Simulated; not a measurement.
# K2MnSe2O6, r2SCAN: a self-consistent calculation at fixed positions

Program: an electronic-structure code (development build), plane waves with its own PAW datasets. The cell is strained, with displaced atoms. It was generated, and needn't be a real material.

## Input

Lengths are in Å, energies in eV and positions fractional. Keys for the starting density, mixing and convergence are left out.

```yaml
crystal:
  lattice:
    - [2.712426, 4.706105, -0.067755]
    - [-2.956356, 4.846938, -0.056492]
    - [0.068829, -3.263841, 6.288361]
  atoms:
    - { symbol: K, position: [0.201305, 0.192447, 0.58234] }
    - { symbol: K, position: [0.813581, 0.805646, 0.408283] }
    - { symbol: Mn, position: [0.988396, 0.009993, 0.994879] }
    - { symbol: Se, position: [0.635288, 0.63012, 0.887837] }
    - { symbol: Se, position: [0.367248, 0.382052, 0.116232] }
    - { symbol: O, position: [0.748274, 0.270419, 0.769085] }
    - { symbol: O, position: [0.750085, 0.752998, 0.768408] }
    - { symbol: O, position: [0.270064, 0.748441, 0.767497] }
    - { symbol: O, position: [0.257241, 0.714481, 0.225921] }
    - { symbol: O, position: [0.718607, 0.258521, 0.234429] }
    - { symbol: O, position: [0.250767, 0.256653, 0.229576] }
kpoints:
  mp_grid: { grid: [4, 4, 3], shift: [0.5, 0.5, 0.5] }
magnetization:
  spin_polarized: false
scf:
  occupations: { method: gaussian, width: 0.0951 }
  lower_state_search: "off"
hamiltonian:
  pseudopotentials: { kind: paw }
  xc: r2scan
basis:
  ecutwfc: 500
```

## Result

- Free energy: -21353.8124 eV per cell, -1941.2557 eV per atom (its zero depends on the PAW datasets)
- Energy extrapolated to zero smearing: -21353.7827 eV per cell
- Valence electrons: 101
- k-points at the start of the run: 24
- Spin: not polarised

Electrons near each atom are the smooth valence density's integral over a sphere (radii in Å: K 1.40, Mn 1.40, Se 1.40, O 0.95). The spheres may overlap, only waves up to 11 Å⁻¹ are summed, and the values aren't ionic charges.

| Atom | Electrons |
|---|---|
| K 1 | 7.84 |
| K 2 | 7.85 |
| Mn 3 | 14.10 |
| Se 4 | 16.62 |
| Se 5 | 17.39 |
| O 6 | 5.71 |
| O 7 | 5.75 |
| O 8 | 5.74 |
| O 9 | 5.86 |
| O 10 | 5.82 |
| O 11 | 5.78 |

Long-wave Fourier components of the smooth valence density, as its integral over the cell times exp(-iG·r), in electrons:

| h k l | d, Å | Re | Im |
|---|---|---|---|
| 0 0 1 | 6.245 | 26.0 | -0.20 |
| 0 1 0 | 4.803 | -3.71 | -0.19 |
| 1 1 -1 | 4.652 | -3.27 | 0.09 |
| 1 0 0 | 4.600 | -2.26 | 0.74 |
| 0 1 -1 | 4.415 | 10.4 | -1.78 |
| 1 0 -1 | 4.277 | 12.0 | 0.38 |
| 1 1 0 | 4.207 | 11.3 | 1.40 |
| 0 1 1 | 3.397 | -19.4 | 1.95 |
| 1 1 -2 | 3.386 | -18.8 | -1.04 |
| 1 0 1 | 3.312 | -18.9 | 1.81 |
| 0 0 2 | 3.123 | -8.30 | 0.62 |
| 0 1 -2 | 3.008 | 36.3 | -2.14 |
| 1 0 -2 | 2.970 | 37.9 | -0.90 |
| 1 1 1 | 2.910 | 35.9 | -0.26 |

This state isn't known to be the ground state.
